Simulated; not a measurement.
# B8Sr8, PBE: a self-consistent calculation at fixed positions

Program: an electronic-structure code (development build), plane waves with its own PAW datasets. The cell is a known structure type with other elements put in, at an estimated volume. It was generated, and needn't be a real material.

## Input

Lengths are in Å, energies in eV and positions fractional. Keys for the starting density, mixing and convergence are left out.

```yaml
crystal:
  lattice:
    - [0.0, 6.565239, 0.0]
    - [6.095405, -3.282619, 0.0]
    - [-0.698893, 3.282619, -9.775768]
  atoms:
    - { symbol: B, position: [0.35321, 0.93379, 0.81219] }
    - { symbol: B, position: [0.23161, 0.56621, 0.68781] }
    - { symbol: B, position: [0.64679, 0.06621, 0.18781] }
    - { symbol: B, position: [0.76839, 0.43379, 0.31219] }
    - { symbol: B, position: [0.13678, 0.83853, 0.64345] }
    - { symbol: B, position: [0.9417, 0.66147, 0.85655] }
    - { symbol: B, position: [0.86322, 0.16147, 0.35655] }
    - { symbol: B, position: [0.0583, 0.33853, 0.14345] }
    - { symbol: Sr, position: [0.68847, 0.34197, 0.64117] }
    - { symbol: Sr, position: [0.98767, 0.15803, 0.85883] }
    - { symbol: Sr, position: [0.31153, 0.65803, 0.35883] }
    - { symbol: Sr, position: [0.01233, 0.84197, 0.14117] }
    - { symbol: Sr, position: [0.46282, 0.69074, 0.95332] }
    - { symbol: Sr, position: [0.7254, 0.80926, 0.54668] }
    - { symbol: Sr, position: [0.53718, 0.30926, 0.04668] }
    - { symbol: Sr, position: [0.2746, 0.19074, 0.45332] }
kpoints:
  mp_grid: { grid: [3, 3, 2], shift: [0.0, 0.5, 0.5] }
magnetization:
  spin_polarized: false
scf:
  occupations: { method: fermi_dirac }
  lower_state_search: "off"
hamiltonian:
  pseudopotentials: { kind: paw }
  xc: pbe
basis:
  ecutwfc: 420
```

## Result

- Free energy: -29589.5174 eV per cell, -1849.3448 eV per atom (its zero depends on the PAW datasets)
- Energy extrapolated to zero smearing: -29589.4810 eV per cell
- Valence electrons: 104
- k-points at the start of the run: 9
- Spin: not polarised

Electrons near each atom are the smooth valence density's integral over a sphere (radii in Å: B 1.15, Sr 1.40). The spheres may overlap, only waves up to 11 Å⁻¹ are summed, and the values aren't ionic charges.

| Atom | Electrons |
|---|---|
| B 1 | 2.22 |
| B 2 | 2.22 |
| B 3 | 2.22 |
| B 4 | 2.22 |
| B 5 | 2.24 |
| B 6 | 2.24 |
| B 7 | 2.24 |
| B 8 | 2.24 |
| Sr 9 | 8.03 |
| Sr 10 | 8.03 |
| Sr 11 | 8.03 |
| Sr 12 | 8.03 |
| Sr 13 | 8.08 |
| Sr 14 | 8.08 |
| Sr 15 | 8.08 |
| Sr 16 | 8.08 |

Long-wave Fourier components of the smooth valence density, as its integral over the cell times exp(-iG·r), in electrons:

| h k l | d, Å | Re | Im |
|---|---|---|---|
| 1 0 0 | 5.592 | -2.26 | 0.00 |
| 1 -1 1 | 5.592 | -2.26 | 0.00 |
| 1 0 1 | 5.490 | -4.56 | 0.00 |
| 1 -1 0 | 5.490 | 4.56 | 0.00 |
| 0 1 -1 | 5.336 | -1.04 | 0.00 |
| 0 1 1 | 5.005 | 1.31 | 0.00 |
| 0 0 2 | 4.888 | 9.28 | 0.00 |
| 1 0 -1 | 4.398 | 5.37 | 0.00 |
| 1 -1 2 | 4.398 | -5.38 | 0.00 |
| 1 0 2 | 4.252 | 0.51 | 0.00 |
| 1 -1 -1 | 4.252 | 0.51 | 0.00 |
| 1 1 0 | 3.432 | 12.9 | 0.00 |
| 1 -2 1 | 3.432 | -12.9 | 0.00 |
| 1 1 1 | 3.362 | 16.9 | 0.00 |

This state isn't known to be the ground state.
